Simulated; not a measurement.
# Mn4C4O12, PBE +U: a self-consistent calculation at fixed positions

Program: an electronic-structure code (development build), plane waves with its own PAW datasets. The cell is a known structure type with other elements put in, at an estimated volume. It was generated, and needn't be a real material.

## Input

Lengths are in Å, energies in eV and positions fractional. Keys for the starting density, mixing and convergence are left out.

```yaml
crystal:
  lattice:
    - [2.29799087, 3.98024241, 0.0]
    - [6.89397262, -3.98024241, 0.0]
    - [-2.29799087, 1.32674714, 4.51087399]
  atoms:
    - { symbol: Mn, position: [0.0, 0.0, 0.0], spin: 4.5 }
    - { symbol: Mn, position: [0.5, 0.5, 0.0], spin: 4.5 }
    - { symbol: Mn, position: [0.0, 0.5, 0.5], spin: -4.5 }
    - { symbol: Mn, position: [0.5, 0.0, 0.5], spin: -4.5 }
    - { symbol: C, position: [0.0, 0.25, 0.75] }
    - { symbol: C, position: [0.5, 0.75, 0.75] }
    - { symbol: C, position: [0.0, 0.75, 0.25] }
    - { symbol: C, position: [0.5, 0.25, 0.25] }
    - { symbol: O, position: [0.14, 0.39, 0.75] }
    - { symbol: O, position: [0.64, 0.89, 0.75] }
    - { symbol: O, position: [0.14, 0.11, 0.75] }
    - { symbol: O, position: [0.64, 0.61, 0.75] }
    - { symbol: O, position: [0.22, 0.75, 0.75] }
    - { symbol: O, position: [0.72, 0.25, 0.75] }
    - { symbol: O, position: [0.36, 0.11, 0.25] }
    - { symbol: O, position: [0.86, 0.61, 0.25] }
    - { symbol: O, position: [0.36, 0.39, 0.25] }
    - { symbol: O, position: [0.86, 0.89, 0.25] }
    - { symbol: O, position: [0.28, 0.75, 0.25] }
    - { symbol: O, position: [0.78, 0.25, 0.25] }
kpoints:
  mp_grid: { grid: [4, 3, 4], shift: [0.5, 0.5, 0.0] }
magnetization:
  spin_polarized: true
scf:
  occupations: { method: gaussian, width: 0.0164 }
hamiltonian:
  pseudopotentials: { kind: paw }
  xc: pbe
  hubbard:
    projectors: all-electron-ortho-atomic
    sites: [{ species: Mn, l: d, u_eff: 6.46 }]
basis:
  ecutwfc: 420
```

## Result

- Free energy: -23397.6656 eV per cell, -1169.8833 eV per atom (its zero depends on the PAW datasets)
- Energy extrapolated to zero smearing: -23397.6656 eV per cell
- Valence electrons: 148
- k-points at the start of the run: 24
- Spin: collinear
- Total spin moment of the cell: about 0.0 μB

Electrons near each atom are the smooth valence density's integral over a sphere (radii in Å: Mn 1.40, C 1.06, O 0.95). The spheres may overlap, only waves up to 11 Å⁻¹ are summed, and the values aren't ionic charges. The spin moments are the program's own, from other spheres that don't overlap.

| Atom | Electrons | Spin moment, μB |
|---|---|---|
| Mn 1 | 14.90 | 4.07 |
| Mn 2 | 14.90 | 4.07 |
| Mn 3 | 14.90 | -4.07 |
| Mn 4 | 14.90 | -4.07 |
| C 5 | 5.98 | 0.00 |
| C 6 | 5.98 | 0.00 |
| C 7 | 5.98 | 0.00 |
| C 8 | 5.98 | 0.00 |
| O 9 | 6.08 | 0.00 |
| O 10 | 6.08 | 0.00 |
| O 11 | 6.08 | 0.00 |
| O 12 | 6.08 | 0.00 |
| O 13 | 6.08 | 0.00 |
| O 14 | 6.08 | 0.00 |
| O 15 | 6.08 | 0.00 |
| O 16 | 6.08 | 0.00 |
| O 17 | 6.08 | 0.00 |
| O 18 | 6.08 | 0.00 |
| O 19 | 6.08 | 0.00 |
| O 20 | 6.08 | 0.00 |

Long-wave Fourier components of the smooth valence density, as its integral over the cell times exp(-iG·r), in electrons:

| h k l | d, Å | Re | Im |
|---|---|---|---|
| 1 -1 1 | 3.431 | 23.2 | 0.00 |
| 0 2 0 | 3.431 | 23.2 | 0.00 |
| 1 1 -1 | 3.431 | 23.2 | 0.00 |
| 1 -1 -1 | 2.578 | 54.4 | 0.00 |
| 1 1 1 | 2.578 | 54.4 | 0.00 |
| 0 2 -2 | 2.578 | 54.4 | 0.00 |
| 1 -3 1 | 2.298 | 21.2 | 0.00 |
| 2 0 0 | 2.298 | 21.2 | 0.00 |
| 1 3 -1 | 2.298 | 21.2 | 0.00 |
| 0 0 2 | 2.255 | -14.1 | 0.00 |
| 1 -3 0 | 2.048 | 29.6 | 0.00 |
| 2 0 -1 | 2.048 | -29.6 | 0.00 |
| 1 -3 2 | 2.048 | -29.6 | 0.00 |
| 2 0 1 | 2.048 | 29.6 | 0.00 |

This state isn't known to be the ground state.
